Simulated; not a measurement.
# OsRh, PBE: a self-consistent calculation at fixed positions

Program: an electronic-structure code (development build), plane waves with its own PAW datasets. The cell is a known structure type with other elements put in, at an estimated volume. It was generated, and needn't be a real material.

## Input

Lengths are in Å, energies in eV and positions fractional. Keys for the starting density, mixing and convergence are left out.

```yaml
crystal:
  lattice:
    - [3.03185407, 0.0, 0.0]
    - [0.0, 3.03185407, 0.0]
    - [0.0, 0.0, 3.03185407]
  atoms:
    - { symbol: Os, position: [0.5, 0.5, 0.5], spin: 2, spin_axis: [-0.73241, 0.41317, 0.54117] }
    - { symbol: Rh, position: [0.0, 0.0, 0.0], spin: 1, spin_axis: [-0.65135, -0.17126, -0.73919] }
kpoints:
  mp_grid: { grid: [6, 6, 6], shift: [0.0, 0.0, 0.0] }
magnetization:
  noncollinear: true
  spin_orbit: false
scf:
  occupations: { method: fermi_dirac }
hamiltonian:
  pseudopotentials: { kind: paw }
  xc: pbe
basis:
  ecutwfc: 420
```

## Result

- Free energy: -17786.1285 eV per cell, -8893.0642 eV per atom (its zero depends on the PAW datasets)
- Energy extrapolated to zero smearing: -17786.0752 eV per cell
- Valence electrons: 33
- k-points at the start of the run: 20
- Spin: spinor wavefunctions, with every site's spin moment under 0.01 μB

Electrons near each atom are the smooth valence density's integral over a sphere (radii in Å: Os 1.40, Rh 1.40). The spheres may overlap, only waves up to 11 Å⁻¹ are summed, and the values aren't ionic charges.

| Atom | Electrons |
|---|---|
| Os 1 | 14.97 |
| Rh 2 | 16.68 |

Long-wave Fourier components of the smooth valence density, as its integral over the cell times exp(-iG·r), in electrons:

| h k l | d, Å | Re | Im |
|---|---|---|---|
| 0 0 1 | 3.032 | 1.65 | 0.00 |
| 0 1 0 | 3.032 | 1.65 | 0.00 |
| 1 0 0 | 3.032 | 1.65 | 0.00 |
| 0 1 1 | 2.144 | 13.1 | 0.00 |
| 0 1 -1 | 2.144 | 13.1 | 0.00 |
| 1 0 1 | 2.144 | 13.1 | 0.00 |
| 1 0 -1 | 2.144 | 13.1 | 0.00 |
| 1 1 0 | 2.144 | 13.1 | 0.00 |
| 1 -1 0 | 2.144 | 13.1 | 0.00 |
| 1 1 1 | 1.750 | 1.40 | 0.00 |
| 1 1 -1 | 1.750 | 1.40 | 0.00 |
| 1 -1 1 | 1.750 | 1.40 | 0.00 |
| 1 -1 -1 | 1.750 | 1.40 | 0.00 |
| 0 0 2 | 1.516 | 6.56 | 0.00 |

This state isn't known to be the ground state.
